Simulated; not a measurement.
# PtO6ClSr2, a composed functional: a self-consistent calculation at fixed positions

Program: an electronic-structure code (development build), plane waves with its own PAW datasets. The cell is a known structure type with other elements put in, then strained and with its atoms displaced. It was generated, and needn't be a real material.

## Input

Lengths are in Å, energies in eV and positions fractional. Keys for the starting density, mixing and convergence are left out.

```yaml
crystal:
  lattice:
    - [0.007569, 4.029541, 4.035974]
    - [4.031589, 0.012759, 4.030784]
    - [4.045882, 4.038644, -0.001534]
  atoms:
    - { symbol: Pt, position: [0.985903, 0.99094, 0.015389] }
    - { symbol: O, position: [0.75556, 0.263758, 0.240718] }
    - { symbol: O, position: [0.255481, 0.746034, 0.243035] }
    - { symbol: O, position: [0.250257, 0.751135, 0.745808] }
    - { symbol: O, position: [0.74914, 0.252187, 0.753594] }
    - { symbol: O, position: [0.25104, 0.265258, 0.750811] }
    - { symbol: O, position: [0.764107, 0.760042, 0.238023] }
    - { symbol: Cl, position: [0.512214, 0.49933, 0.482718] }
    - { symbol: Sr, position: [0.248164, 0.247888, 0.258491] }
    - { symbol: Sr, position: [0.755211, 0.738707, 0.756262] }
kpoints:
  mp_grid: { grid: [4, 4, 4], shift: [0.0, 0.0, 0.0] }
magnetization:
  spin_polarized: false
scf:
  occupations: { method: tetrahedron }
  lower_state_search: "off"
hamiltonian:
  pseudopotentials: { kind: paw }
  xc: { exchange: r2scan, correlation: pbesol }
basis:
  ecutwfc: 500
```

## Result

- Free energy: -24174.2769 eV per cell, -2417.4277 eV per atom (its zero depends on the PAW datasets)
- Valence electrons: 81
- k-points at the start of the run: 36
- Spin: not polarised

Electrons near each atom are the smooth valence density's integral over a sphere (radii in Å: Pt 1.40, O 0.95, Cl 1.28, Sr 1.40). The spheres may overlap, only waves up to 11 Å⁻¹ are summed, and the values aren't ionic charges.

| Atom | Electrons |
|---|---|
| Pt 1 | 17.58 |
| O 2 | 5.67 |
| O 3 | 5.65 |
| O 4 | 5.62 |
| O 5 | 5.64 |
| O 6 | 5.59 |
| O 7 | 5.76 |
| Cl 8 | 6.22 |
| Sr 9 | 7.96 |
| Sr 10 | 7.97 |

Long-wave Fourier components of the smooth valence density, as its integral over the cell times exp(-iG·r), in electrons:

| h k l | d, Å | Re | Im |
|---|---|---|---|
| 0 0 1 | 4.666 | 10.1 | -1.77 |
| 1 1 1 | 4.663 | 9.14 | 0.58 |
| 1 0 0 | 4.652 | 9.89 | 1.53 |
| 0 1 0 | 4.644 | 7.96 | 0.81 |
| 0 1 1 | 4.035 | 15.5 | -0.24 |
| 1 1 0 | 4.034 | 15.5 | 1.69 |
| 1 0 1 | 4.028 | 15.5 | 0.90 |
| 1 1 2 | 2.858 | 13.0 | -1.39 |
| 1 0 -1 | 2.855 | 12.9 | 2.67 |
| 2 1 1 | 2.852 | 13.0 | 2.01 |
| 1 2 1 | 2.850 | 13.1 | 3.58 |
| 0 1 -1 | 2.849 | 12.8 | 2.28 |
| 1 -1 0 | 2.843 | 12.9 | -0.17 |
| 0 1 2 | 2.437 | 8.05 | -1.72 |

This state isn't known to be the ground state.
